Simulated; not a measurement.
# Ca4Zr2, PBE: a self-consistent calculation at fixed positions

Program: an electronic-structure code (development build), plane waves with its own PAW datasets. The cell is a known structure type with other elements put in, then strained and with its atoms displaced. It was generated, and needn't be a real material.

## Input

Lengths are in Å, energies in eV and positions fractional. Keys for the starting density, mixing and convergence are left out.

```yaml
crystal:
  lattice:
    - [-0.124773, 4.884364, 4.835247]
    - [5.164233, -0.244935, 4.955409]
    - [4.948008, 4.788301, -0.02871]
  atoms:
    - { symbol: Ca, position: [0.622221, 0.629666, 0.620033] }
    - { symbol: Ca, position: [0.131022, 0.631099, 0.632175] }
    - { symbol: Ca, position: [0.627185, 0.629243, 0.115211] }
    - { symbol: Ca, position: [0.627401, 0.112081, 0.623427] }
    - { symbol: Zr, position: [0.996441, 0.002872, 0.001038] }
    - { symbol: Zr, position: [0.253339, 0.253113, 0.240033] }
kpoints:
  mp_grid: { grid: [3, 3, 3], shift: [0.5, 0.5, 0.5] }
magnetization:
  spin_polarized: false
scf:
  occupations: { method: gaussian, width: 0.0441 }
  lower_state_search: "off"
hamiltonian:
  pseudopotentials: { kind: paw }
  xc: pbe
basis:
  ecutwfc: 420
```

## Result

- Free energy: -15629.2002 eV per cell, -2604.8667 eV per atom (its zero depends on the PAW datasets)
- Energy extrapolated to zero smearing: -15629.1845 eV per cell
- Valence electrons: 64
- k-points at the start of the run: 14
- Spin: not polarised

Electrons near each atom are the smooth valence density's integral over a sphere (radii in Å: Ca 1.40, Zr 1.40). The spheres may overlap, only waves up to 11 Å⁻¹ are summed, and the values aren't ionic charges.

| Atom | Electrons |
|---|---|
| Ca 1 | 8.38 |
| Ca 2 | 8.37 |
| Ca 3 | 8.38 |
| Ca 4 | 8.35 |
| Zr 5 | 9.60 |
| Zr 6 | 9.60 |

Long-wave Fourier components of the smooth valence density, as its integral over the cell times exp(-iG·r), in electrons:

| h k l | d, Å | Re | Im |
|---|---|---|---|
| 0 1 0 | 5.987 | -1.07 | 2.78 |
| 1 0 0 | 5.795 | -2.26 | 1.96 |
| 0 0 1 | 5.659 | -0.90 | 2.24 |
| 1 1 1 | 5.611 | -2.29 | -1.60 |
| 0 1 1 | 5.109 | -1.62 | -0.63 |
| 1 0 1 | 4.949 | 0.61 | -0.26 |
| 1 1 0 | 4.907 | -0.32 | 0.40 |
| 1 -1 0 | 3.680 | 14.2 | 1.26 |
| 1 2 1 | 3.569 | 13.7 | -2.06 |
| 0 1 -1 | 3.537 | 13.6 | -0.86 |
| 1 0 -1 | 3.510 | 13.5 | -0.20 |
| 1 1 2 | 3.441 | 13.2 | -0.79 |
| 2 1 1 | 3.435 | 13.3 | 1.29 |
| 0 2 1 | 3.143 | 13.8 | 13.8 |

This state isn't known to be the ground state.
